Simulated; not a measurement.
# Pt3S4Rb2, a composed functional: a self-consistent calculation at fixed positions

Program: an electronic-structure code (development build), plane waves with its own PAW datasets. The cell is a crystal's, with a point defect. It was generated, and needn't be a real material.

## Input

Lengths are in Å, energies in eV and positions fractional. Keys for the starting density, mixing and convergence are left out.

```yaml
crystal:
  lattice:
    - [-5.532706, -0.045896, 3.288917]
    - [5.41695, 0.052664, 3.092186]
    - [0.003835, 6.967281, 3.197753]
  atoms:
    - { symbol: Pt, position: [0.042254, 0.034469, 0.965112] }
    - { symbol: S, position: [0.726427, 0.077495, 0.261502] }
    - { symbol: S, position: [0.293802, 0.998845, 0.775642] }
    - { symbol: S, position: [0.890648, 0.261083, 0.78635] }
    - { symbol: Pt, position: [0.06276, 0.707362, 0.248573] }
    - { symbol: S, position: [0.00836, 0.455093, 0.026154] }
    - { symbol: Pt, position: [0.515566, 0.988942, 0.020783] }
    - { symbol: Rb, position: [0.634066, 0.665742, 0.671543] }
    - { symbol: Rb, position: [0.355314, 0.349695, 0.315237] }
kpoints:
  mp_grid: { grid: [2, 2, 2], shift: [0, 0, 0] }
magnetization:
  spin_polarized: false
scf:
  occupations: { method: fermi_dirac }
hamiltonian:
  pseudopotentials: { kind: paw }
  xc: { preset: r2scan0, exx: 0.085 }
basis:
  ecutwfc: 500
```

## Result

The hybrid ran on the mesh above. Its free energy and density were then corrected to a 4×4×3 mesh, by adding the change that an r2SCAN run showed between the two meshes.

- Free energy: -47786.8053 eV per cell, -5309.6450 eV per atom (its zero depends on the PAW datasets)
- Valence electrons: 96
- k-points at the start of the run: 8
- Spin: not polarised

Electrons near each atom are the smooth valence density's integral over a sphere (radii in Å: Pt 1.40, S 1.32, Rb 1.40). The spheres may overlap, only waves up to 11 Å⁻¹ are summed, and the values aren't ionic charges.

| Atom | Electrons |
|---|---|
| Pt 1 | 17.17 |
| S 2 | 5.33 |
| S 3 | 5.58 |
| S 4 | 5.49 |
| Pt 5 | 16.98 |
| S 6 | 5.28 |
| Pt 7 | 17.15 |
| Rb 8 | 7.45 |
| Rb 9 | 7.45 |

Long-wave Fourier components of the smooth valence density, as its integral over the cell times exp(-iG·r), in electrons:

| h k l | d, Å | Re | Im |
|---|---|---|---|
| 0 0 1 | 6.963 | 32.4 | -11.0 |
| 1 -1 0 | 5.471 | -7.59 | -5.14 |
| 1 0 0 | 5.207 | 11.1 | -5.89 |
| 1 0 1 | 5.183 | 0.32 | -10.2 |
| 0 1 1 | 5.075 | 35.7 | 2.16 |
| 0 1 0 | 5.037 | 22.3 | 4.86 |
| 1 -1 -1 | 4.340 | -2.04 | -10.2 |
| 1 -1 1 | 4.265 | -16.6 | 14.3 |
| 1 0 -1 | 3.586 | 12.6 | 3.11 |
| 1 0 2 | 3.562 | 0.47 | 9.82 |
| 0 1 2 | 3.547 | 30.3 | -5.20 |
| 0 1 -1 | 3.508 | 16.5 | -8.69 |
| 0 0 2 | 3.482 | -1.74 | 3.11 |
| 1 1 1 | 3.189 | 24.9 | -3.68 |

This state isn't known to be the ground state.
